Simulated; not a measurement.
# NdRh3B2, PBE: a self-consistent calculation at fixed positions

Program: an electronic-structure code (development build), plane waves with its own PAW datasets. The cell is disordered. It was generated, and needn't be a real material.

## Input

Lengths are in Å, energies in eV and positions fractional. Keys for the starting density, mixing and convergence are left out.

```yaml
crystal:
  lattice:
    - [4.090506, -0.692638, 0.275107]
    - [-0.150009, 5.137187, 0.954429]
    - [0.696181, 0.140641, 4.110318]
  atoms:
    - { symbol: Nd, position: [0.948655, 0.678995, 0.280359] }
    - { symbol: Rh, position: [0.317858, 0.31828, 0.514046] }
    - { symbol: Rh, position: [0.875872, 0.211484, 0.049786] }
    - { symbol: Rh, position: [0.567753, 0.791349, 0.830591] }
    - { symbol: B, position: [0.786763, 0.197656, 0.572748] }
    - { symbol: B, position: [0.421715, 0.962781, 0.396697] }
kpoints:
  mp_grid: { grid: [5, 4, 5], shift: [0.0, 0.5, 0.0] }
magnetization:
  spin_polarized: false
scf:
  occupations: { method: fermi_dirac }
  lower_state_search: "off"
hamiltonian:
  pseudopotentials: { kind: paw }
  xc: pbe
basis:
  ecutwfc: 420
```

## Result

- Free energy: -26850.0981 eV per cell, -4475.0164 eV per atom (its zero depends on the PAW datasets)
- Energy extrapolated to zero smearing: -26849.8720 eV per cell
- Valence electrons: 71
- k-points at the start of the run: 50
- Spin: not polarised

Electrons near each atom are the smooth valence density's integral over a sphere (radii in Å: Nd 1.40, Rh 1.40, B 1.15). The spheres may overlap, only waves up to 11 Å⁻¹ are summed, and the values aren't ionic charges.

| Atom | Electrons |
|---|---|
| Nd 1 | 11.97 |
| Rh 2 | 16.60 |
| Rh 3 | 16.68 |
| Rh 4 | 16.53 |
| B 5 | 3.25 |
| B 6 | 2.95 |

Long-wave Fourier components of the smooth valence density, as its integral over the cell times exp(-iG·r), in electrons:

| h k l | d, Å | Re | Im |
|---|---|---|---|
| 0 1 0 | 4.966 | -0.39 | -5.31 |
| 1 0 0 | 3.936 | -0.86 | 6.35 |
| 0 0 1 | 3.926 | 0.78 | -0.47 |
| 0 1 1 | 3.562 | 3.24 | 9.19 |
| 1 -1 0 | 3.518 | 3.79 | 14.9 |
| 1 0 1 | 3.257 | 7.16 | 1.25 |
| 1 1 0 | 2.780 | -8.11 | -1.89 |
| 0 1 -1 | 2.752 | 11.7 | 1.08 |
| 1 1 1 | 2.747 | 19.9 | -19.9 |
| 1 -1 1 | 2.701 | -23.5 | 18.0 |
| 1 -1 -1 | 2.547 | -0.37 | 8.07 |
| 0 2 0 | 2.483 | -24.4 | 3.12 |
| 1 0 -1 | 2.465 | 4.95 | 28.1 |
| 0 2 1 | 2.398 | -13.2 | -9.88 |

This state isn't known to be the ground state.
